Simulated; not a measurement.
# Be3B4, PBE: a self-consistent calculation at fixed positions

Program: an electronic-structure code (development build), plane waves with its own PAW datasets. The cell is a known structure type with other elements put in, then strained and with its atoms displaced. It was generated, and needn't be a real material.

## Input

Lengths are in Å, energies in eV and positions fractional. Keys for the starting density, mixing and convergence are left out.

```yaml
crystal:
  lattice:
    - [0.011909, 0.034494, 2.770523]
    - [2.862334, -0.004119, 0.012546]
    - [1.415978, 6.520786, -1.297509]
  atoms:
    - { symbol: Be, position: [0.175425, 0.853101, 0.350617] }
    - { symbol: Be, position: [0.782448, 0.166222, 0.640109] }
    - { symbol: Be, position: [0.47397, 0.029006, 0.99104] }
    - { symbol: B, position: [0.958052, 0.561252, 0.893877] }
    - { symbol: B, position: [0.044138, 0.416953, 0.111724] }
    - { symbol: B, position: [0.395491, 0.609379, 0.768449] }
    - { symbol: B, position: [0.605716, 0.379537, 0.233991] }
kpoints:
  mp_grid: { grid: [7, 6, 3], shift: [0.0, 0.0, 0.0] }
magnetization:
  spin_polarized: false
scf:
  occupations: { method: fermi_dirac }
  lower_state_search: "off"
hamiltonian:
  pseudopotentials: { kind: paw }
  xc: pbe
basis:
  ecutwfc: 420
```

## Result

- Free energy: -898.4208 eV per cell, -128.3458 eV per atom (its zero depends on the PAW datasets)
- Energy extrapolated to zero smearing: -898.3925 eV per cell
- Valence electrons: 18
- k-points at the start of the run: 64
- Spin: not polarised

Electrons near each atom are the smooth valence density's integral over a sphere (radii in Å: Be 1.31, B 1.15). The spheres may overlap, only waves up to 11 Å⁻¹ are summed, and the values aren't ionic charges.

| Atom | Electrons |
|---|---|
| Be 1 | 2.09 |
| Be 2 | 1.98 |
| Be 3 | 2.83 |
| B 4 | 4.08 |
| B 5 | 4.10 |
| B 6 | 3.47 |
| B 7 | 3.46 |

Long-wave Fourier components of the smooth valence density, as its integral over the cell times exp(-iG·r), in electrons:

| h k l | d, Å | Re | Im |
|---|---|---|---|
| 0 0 1 | 6.538 | 4.21 | -0.04 |
| 0 0 2 | 3.269 | -2.15 | 0.10 |
| 0 1 0 | 2.798 | -3.49 | -0.40 |
| 0 1 1 | 2.794 | -3.92 | -0.31 |
| 1 0 0 | 2.724 | 0.31 | -0.07 |
| 1 0 -1 | 2.696 | 0.65 | 0.02 |
| 0 1 -1 | 2.396 | 0.02 | -0.06 |
| 0 1 2 | 2.389 | -0.34 | -0.04 |
| 1 0 1 | 2.365 | 1.55 | -0.21 |
| 1 0 -2 | 2.312 | 1.40 | -0.01 |
| 0 0 3 | 2.179 | -0.88 | 0.12 |
| 1 1 0 | 1.999 | -0.15 | -0.03 |
| 1 -1 -1 | 1.982 | -0.16 | 0.01 |
| 0 1 -2 | 1.934 | 1.09 | 0.04 |

This state isn't known to be the ground state.
